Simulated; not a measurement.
# Si2Rh4Ce2Co2Nb2Sn2, PBE: a self-consistent calculation at fixed positions

Program: an electronic-structure code (development build), plane waves with its own PAW datasets. The cell is a stack of two films. It was generated, and needn't be a real material.

## Input

Lengths are in Å, energies in eV and positions fractional. Keys for the starting density, mixing and convergence are left out.

```yaml
crystal:
  lattice:
    - [4.111477, 0.08805, -0.014741]
    - [0.087771, 4.220594, 0.025234]
    - [-0.054425, 0.093463, 15.90547]
  atoms:
    - { symbol: Si, position: [0.586341, 0.429455, 0.345933] }
    - { symbol: Si, position: [0.003288, 0.902125, 0.515392] }
    - { symbol: Rh, position: [0.51859, 0.936267, 0.434739] }
    - { symbol: Rh, position: [0.028682, 0.462921, 0.424125] }
    - { symbol: Ce, position: [0.520411, 0.910308, 0.053307] }
    - { symbol: Ce, position: [0.012392, 0.027013, 0.268649] }
    - { symbol: Rh, position: [0.480445, 0.541453, 0.211034] }
    - { symbol: Rh, position: [0.05995, 0.369267, 0.096278] }
    - { symbol: Co, position: [0.869401, 0.083813, 0.626403] }
    - { symbol: Co, position: [0.332485, 0.538856, 0.834655] }
    - { symbol: Nb, position: [0.363563, 0.580222, 0.645222] }
    - { symbol: Nb, position: [0.885847, 0.068863, 0.837295] }
    - { symbol: Sn, position: [0.359745, 0.072033, 0.717296] }
    - { symbol: Sn, position: [0.878152, 0.577866, 0.930511] }
kpoints:
  mp_grid: { grid: [5, 4, 2], shift: [0.5, 0.0, 0.5] }
magnetization:
  spin_polarized: false
scf:
  occupations: { method: fermi_dirac, width: 0.147 }
  lower_state_search: "off"
hamiltonian:
  pseudopotentials: { kind: paw }
  xc: pbe
basis:
  ecutwfc: 420
```

## Result

- Free energy: -71438.6553 eV per cell, -5102.7611 eV per atom (its zero depends on the PAW datasets)
- Energy extrapolated to zero smearing: -71437.9607 eV per cell
- Valence electrons: 188
- k-points at the start of the run: 20
- Spin: not polarised

Electrons near each atom are the smooth valence density's integral over a sphere (radii in Å: Si 1.40, Rh 1.40, Ce 1.40, Co 1.39, Nb 1.40, Sn 1.40). The spheres may overlap, only waves up to 11 Å⁻¹ are summed, and the values aren't ionic charges.

| Atom | Electrons |
|---|---|
| Si 1 | 4.06 |
| Si 2 | 3.99 |
| Rh 3 | 16.30 |
| Rh 4 | 16.42 |
| Ce 5 | 9.40 |
| Ce 6 | 9.36 |
| Rh 7 | 16.40 |
| Rh 8 | 16.23 |
| Co 9 | 16.93 |
| Co 10 | 16.63 |
| Nb 11 | 11.40 |
| Nb 12 | 11.34 |
| Sn 13 | 13.00 |
| Sn 14 | 12.73 |

Long-wave Fourier components of the smooth valence density, as its integral over the cell times exp(-iG·r), in electrons:

| h k l | d, Å | Re | Im |
|---|---|---|---|
| 0 0 1 | 15.904 | -3.60 | 8.38 |
| 0 0 2 | 7.952 | -8.20 | 2.47 |
| 0 0 3 | 5.301 | -7.96 | -12.9 |
| 0 1 0 | 4.218 | -11.0 | -4.20 |
| 1 0 0 | 4.109 | 3.92 | -9.53 |
| 0 1 1 | 4.089 | -21.0 | 15.6 |
| 0 1 -1 | 4.064 | -24.8 | -13.0 |
| 1 0 -1 | 3.985 | -0.43 | -2.82 |
| 0 0 4 | 3.976 | -29.2 | 18.5 |
| 1 0 1 | 3.971 | 7.75 | -1.15 |
| 0 1 2 | 3.745 | -13.1 | -5.24 |
| 0 1 -2 | 3.707 | 13.2 | 17.7 |
| 1 0 -2 | 3.661 | 19.5 | 13.6 |
| 1 0 2 | 3.639 | 14.1 | 18.2 |

This state isn't known to be the ground state.
